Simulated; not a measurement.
# Eu3Os4Ni4, PBE: a self-consistent calculation at fixed positions

Program: an electronic-structure code (development build), plane waves with its own PAW datasets. The cell is a known structure type with other elements put in, then strained and with its atoms displaced. It was generated, and needn't be a real material.

## Input

Lengths are in Å, energies in eV and positions fractional. Keys for the starting density, mixing and convergence are left out.

```yaml
crystal:
  lattice:
    - [-3.524028, 3.729479, 3.551936]
    - [3.64686, -3.748099, 3.693387]
    - [3.560345, 3.784416, -3.570555]
  atoms:
    - { symbol: Eu, position: [0.977076, 0.485809, 0.483218] }
    - { symbol: Eu, position: [0.497992, 0.000808, 0.503603] }
    - { symbol: Eu, position: [0.502293, 0.524694, 0.001443] }
    - { symbol: Os, position: [0.592603, 0.566682, 0.570244] }
    - { symbol: Os, position: [0.411891, 0.982442, 0.001969] }
    - { symbol: Os, position: [0.982262, 0.013714, 0.386879] }
    - { symbol: Os, position: [0.025701, 0.413106, 0.981043] }
    - { symbol: Ni, position: [0.226925, 0.245344, 0.272466] }
    - { symbol: Ni, position: [0.74732, 0.014563, 0.001915] }
    - { symbol: Ni, position: [0.002485, 0.993841, 0.77227] }
    - { symbol: Ni, position: [0.041618, 0.772294, 0.972499] }
kpoints:
  mp_grid: { grid: [4, 4, 4], shift: [0.5, 0.5, 0.5] }
magnetization:
  spin_polarized: false
scf:
  occupations: { method: fermi_dirac }
  lower_state_search: "off"
hamiltonian:
  pseudopotentials: { kind: paw }
  xc: pbe
basis:
  ecutwfc: 420
```

## Result

- Free energy: -95172.1490 eV per cell, -8652.0135 eV per atom (its zero depends on the PAW datasets)
- Energy extrapolated to zero smearing: -95170.9404 eV per cell
- Valence electrons: 187
- k-points at the start of the run: 32
- Spin: not polarised

Electrons near each atom are the smooth valence density's integral over a sphere (radii in Å: Eu 1.40, Os 1.40, Ni 1.38). The spheres may overlap, only waves up to 11 Å⁻¹ are summed, and the values aren't ionic charges.

| Atom | Electrons |
|---|---|
| Eu 1 | 14.90 |
| Eu 2 | 14.80 |
| Eu 3 | 14.84 |
| Os 4 | 14.93 |
| Os 5 | 15.25 |
| Os 6 | 14.90 |
| Os 7 | 14.82 |
| Ni 8 | 18.50 |
| Ni 9 | 18.51 |
| Ni 10 | 18.07 |
| Ni 11 | 18.45 |

Long-wave Fourier components of the smooth valence density, as its integral over the cell times exp(-iG·r), in electrons:

| h k l | d, Å | Re | Im |
|---|---|---|---|
| 0 1 -1 | 5.228 | 31.6 | 8.37 |
| 0 0 1 | 5.226 | 23.0 | -0.20 |
| 1 0 0 | 5.200 | 24.1 | -2.62 |
| 0 1 0 | 5.197 | 24.6 | -1.34 |
| 1 -1 0 | 5.174 | 18.8 | 5.33 |
| 1 0 -1 | 5.023 | 21.8 | -7.19 |
| 1 -1 1 | 3.757 | 0.89 | 2.10 |
| 1 1 -1 | 3.621 | 13.0 | 1.49 |
| 1 -1 -1 | 3.602 | -11.8 | 7.16 |
| 1 0 1 | 3.049 | -7.67 | 3.84 |
| 1 -2 1 | 3.040 | -9.32 | -0.72 |
| 0 1 -2 | 3.024 | -14.1 | 7.91 |
| 0 2 -1 | 3.007 | -3.51 | -6.47 |
| 1 1 0 | 3.006 | -4.62 | 3.62 |

This state isn't known to be the ground state.
